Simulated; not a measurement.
# Ge2Mn2Dy, r2SCAN: a self-consistent calculation at fixed positions

Program: an electronic-structure code (development build), plane waves with its own PAW datasets. The cell is a known structure type with other elements put in, at an estimated volume. It was generated, and needn't be a real material.

## Input

Lengths are in Å, energies in eV and positions fractional. Keys for the starting density, mixing and convergence are left out.

```yaml
crystal:
  lattice:
    - [0.0, 3.967619, 0.0]
    - [3.967619, 0.0, 0.0]
    - [1.98381, 1.98381, -5.28662]
  atoms:
    - { symbol: Ge, position: [0.375, 0.375, 0.25] }
    - { symbol: Ge, position: [0.625, 0.625, 0.75] }
    - { symbol: Mn, position: [0.75, 0.25, 0.5] }
    - { symbol: Mn, position: [0.25, 0.75, 0.5] }
    - { symbol: Dy, position: [0.0, 0.0, 0.0] }
  symmetry: { detect: false, time_reversal: true }
kpoints:
  mp_grid: { grid: [5, 5, 4], shift: [0.5, 0.5, 0.5] }
magnetization:
  spin_polarized: false
scf:
  occupations: { method: fermi_dirac, width: 0.022 }
  lower_state_search: standard
hamiltonian:
  pseudopotentials: { kind: paw }
  xc: r2scan
basis:
  ecutwfc: 500
```

## Result

- Free energy: -27027.7193 eV per cell, -5405.5439 eV per atom (its zero depends on the PAW datasets)
- Valence electrons: 78
- Spin: not polarised

Electrons near each atom are the smooth valence density's integral over a sphere (radii in Å: Ge 1.40, Mn 1.40, Dy 1.40). The spheres may overlap, only waves up to 11 Å⁻¹ are summed, and the values aren't ionic charges.

| Atom | Electrons |
|---|---|
| Ge 1 | 13.43 |
| Ge 2 | 13.43 |
| Mn 3 | 14.76 |
| Mn 4 | 14.76 |
| Dy 5 | 17.81 |

Long-wave Fourier components of the smooth valence density, as its integral over the cell times exp(-iG·r), in electrons:

| h k l | d, Å | Re | Im |
|---|---|---|---|
| 0 0 1 | 5.287 | -9.75 | 0.00 |
| 0 1 1 | 3.715 | -0.88 | 0.00 |
| 1 0 1 | 3.715 | -0.88 | 0.00 |
| 0 1 0 | 3.715 | -0.88 | 0.00 |
| 1 0 0 | 3.715 | -0.88 | 0.00 |
| 1 -1 0 | 2.805 | 10.7 | 0.00 |
| 1 1 1 | 2.805 | 10.7 | 0.00 |
| 0 0 2 | 2.643 | 12.4 | 0.00 |
| 0 1 2 | 2.635 | 24.1 | 0.00 |
| 1 0 2 | 2.635 | 24.1 | 0.00 |
| 0 1 -1 | 2.635 | 24.1 | 0.00 |
| 1 0 -1 | 2.635 | 24.1 | 0.00 |
| 1 1 2 | 2.478 | 28.9 | 0.00 |
| 1 -1 1 | 2.478 | 29.0 | 0.00 |

This state isn't known to be the ground state.
